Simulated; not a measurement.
# ZrF3, r2SCAN: a self-consistent calculation at fixed positions

Program: an electronic-structure code (development build), plane waves with its own PAW datasets. The cell is a known structure type with other elements put in, then strained and with its atoms displaced. It was generated, and needn't be a real material.

## Input

Lengths are in Å, energies in eV and positions fractional. Keys for the starting density, mixing and convergence are left out.

```yaml
crystal:
  lattice:
    - [3.971679, 0.100579, 0.025363]
    - [0.130033, 4.046615, 0.006184]
    - [0.055559, 0.036529, 4.002636]
  atoms:
    - { symbol: Zr, position: [0.005438, 0.972834, 0.980672] }
    - { symbol: F, position: [0.491783, 0.284945, 0.725799] }
    - { symbol: F, position: [0.738703, 0.492712, 0.277292] }
    - { symbol: F, position: [0.249161, 0.714567, 0.4701] }
kpoints:
  mp_grid: { grid: [5, 5, 5], shift: [0.0, 0.0, 0.0] }
magnetization:
  spin_polarized: false
scf:
  occupations: { method: methfessel_paxton, width: 0.0342 }
  lower_state_search: "off"
hamiltonian:
  pseudopotentials: { kind: paw }
  xc: r2scan
basis:
  ecutwfc: 500
```

## Result

- Free energy: -6624.2377 eV per cell, -1656.0594 eV per atom (its zero depends on the PAW datasets)
- Energy extrapolated to zero smearing: -6624.2377 eV per cell
- Valence electrons: 33
- k-points at the start of the run: 63
- Spin: not polarised

Electrons near each atom are the smooth valence density's integral over a sphere (radii in Å: Zr 1.40, F 0.96). The spheres may overlap, only waves up to 11 Å⁻¹ are summed, and the values aren't ionic charges.

| Atom | Electrons |
|---|---|
| Zr 1 | 9.37 |
| F 2 | 6.64 |
| F 3 | 6.64 |
| F 4 | 6.65 |

Long-wave Fourier components of the smooth valence density, as its integral over the cell times exp(-iG·r), in electrons:

| h k l | d, Å | Re | Im |
|---|---|---|---|
| 0 1 0 | 4.042 | -1.56 | 0.95 |
| 0 0 1 | 4.002 | -0.66 | -0.26 |
| 1 0 0 | 3.966 | 0.70 | -0.56 |
| 1 1 0 | 2.915 | 12.2 | 1.92 |
| 0 1 1 | 2.858 | 13.5 | 1.65 |
| 1 0 1 | 2.845 | 10.8 | -0.04 |
| 0 1 -1 | 2.830 | 1.70 | -8.45 |
| 1 0 -1 | 2.789 | 1.54 | 8.49 |
| 1 -1 0 | 2.753 | 1.42 | -10.4 |
| 1 1 1 | 2.381 | -9.42 | -0.44 |
| 1 1 -1 | 2.332 | 8.43 | -0.26 |
| 1 -1 1 | 2.276 | 8.24 | 2.07 |
| 1 -1 -1 | 2.261 | 8.02 | -2.73 |
| 0 2 0 | 2.021 | -0.13 | 1.52 |

This state isn't known to be the ground state.
